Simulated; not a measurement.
# PtRb2Cl6, PBE: a self-consistent calculation at fixed positions

Program: an electronic-structure code (development build), plane waves with its own PAW datasets. The cell is strained, with displaced atoms. It was generated, and needn't be a real material.

## Input

Lengths are in Å, energies in eV and positions fractional. Keys for the starting density, mixing and convergence are left out.

```yaml
crystal:
  lattice:
    - [0.063893, 4.82853, 4.982372]
    - [5.096592, 0.079579, 4.966687]
    - [5.146448, 4.862701, 0.029723]
  atoms:
    - { symbol: Pt, position: [0.987184, 0.003902, 0.0207] }
    - { symbol: Rb, position: [0.227916, 0.267312, 0.256079] }
    - { symbol: Rb, position: [0.757985, 0.740167, 0.739616] }
    - { symbol: Cl, position: [0.768706, 0.219658, 0.235564] }
    - { symbol: Cl, position: [0.214558, 0.790328, 0.234029] }
    - { symbol: Cl, position: [0.207214, 0.772971, 0.761482] }
    - { symbol: Cl, position: [0.784869, 0.219029, 0.754594] }
    - { symbol: Cl, position: [0.238514, 0.231884, 0.760599] }
    - { symbol: Cl, position: [0.75366, 0.741797, 0.262757] }
kpoints:
  mp_grid: { grid: [3, 3, 3], shift: [0.5, 0.0, 0.5] }
magnetization:
  spin_polarized: false
scf:
  occupations: { method: fermi_dirac }
  lower_state_search: "off"
hamiltonian:
  pseudopotentials: { kind: paw }
  xc: pbe
basis:
  ecutwfc: 420
```

## Result

- Free energy: -25544.8132 eV per cell, -2838.3126 eV per atom (its zero depends on the PAW datasets)
- Energy extrapolated to zero smearing: -25544.8127 eV per cell
- Valence electrons: 78
- k-points at the start of the run: 14
- Spin: not polarised

Electrons near each atom are the smooth valence density's integral over a sphere (radii in Å: Pt 1.40, Rb 1.40, Cl 1.28). The spheres may overlap, only waves up to 11 Å⁻¹ are summed, and the values aren't ionic charges.

| Atom | Electrons |
|---|---|
| Pt 1 | 17.34 |
| Rb 2 | 7.45 |
| Rb 3 | 7.45 |
| Cl 4 | 6.34 |
| Cl 5 | 6.44 |
| Cl 6 | 6.18 |
| Cl 7 | 6.30 |
| Cl 8 | 6.19 |
| Cl 9 | 6.17 |

Long-wave Fourier components of the smooth valence density, as its integral over the cell times exp(-iG·r), in electrons:

| h k l | d, Å | Re | Im |
|---|---|---|---|
| 1 1 1 | 5.780 | 18.3 | -0.89 |
| 0 0 1 | 5.733 | 16.1 | -1.87 |
| 1 0 0 | 5.682 | 21.9 | 1.45 |
| 0 1 0 | 5.656 | 18.9 | -0.30 |
| 0 1 1 | 5.088 | 12.8 | -2.33 |
| 1 1 0 | 4.960 | 12.5 | 0.15 |
| 1 0 1 | 4.805 | 12.6 | -1.46 |
| 1 2 1 | 3.556 | 13.7 | -3.40 |
| 1 0 -1 | 3.547 | 13.5 | 1.21 |
| 1 1 2 | 3.534 | 13.3 | -3.72 |
| 2 1 1 | 3.467 | 13.5 | 1.77 |
| 1 -1 0 | 3.454 | 14.4 | 0.79 |
| 0 1 -1 | 3.435 | 13.6 | 0.25 |
| 1 2 2 | 3.070 | 7.15 | -2.80 |

This state isn't known to be the ground state.
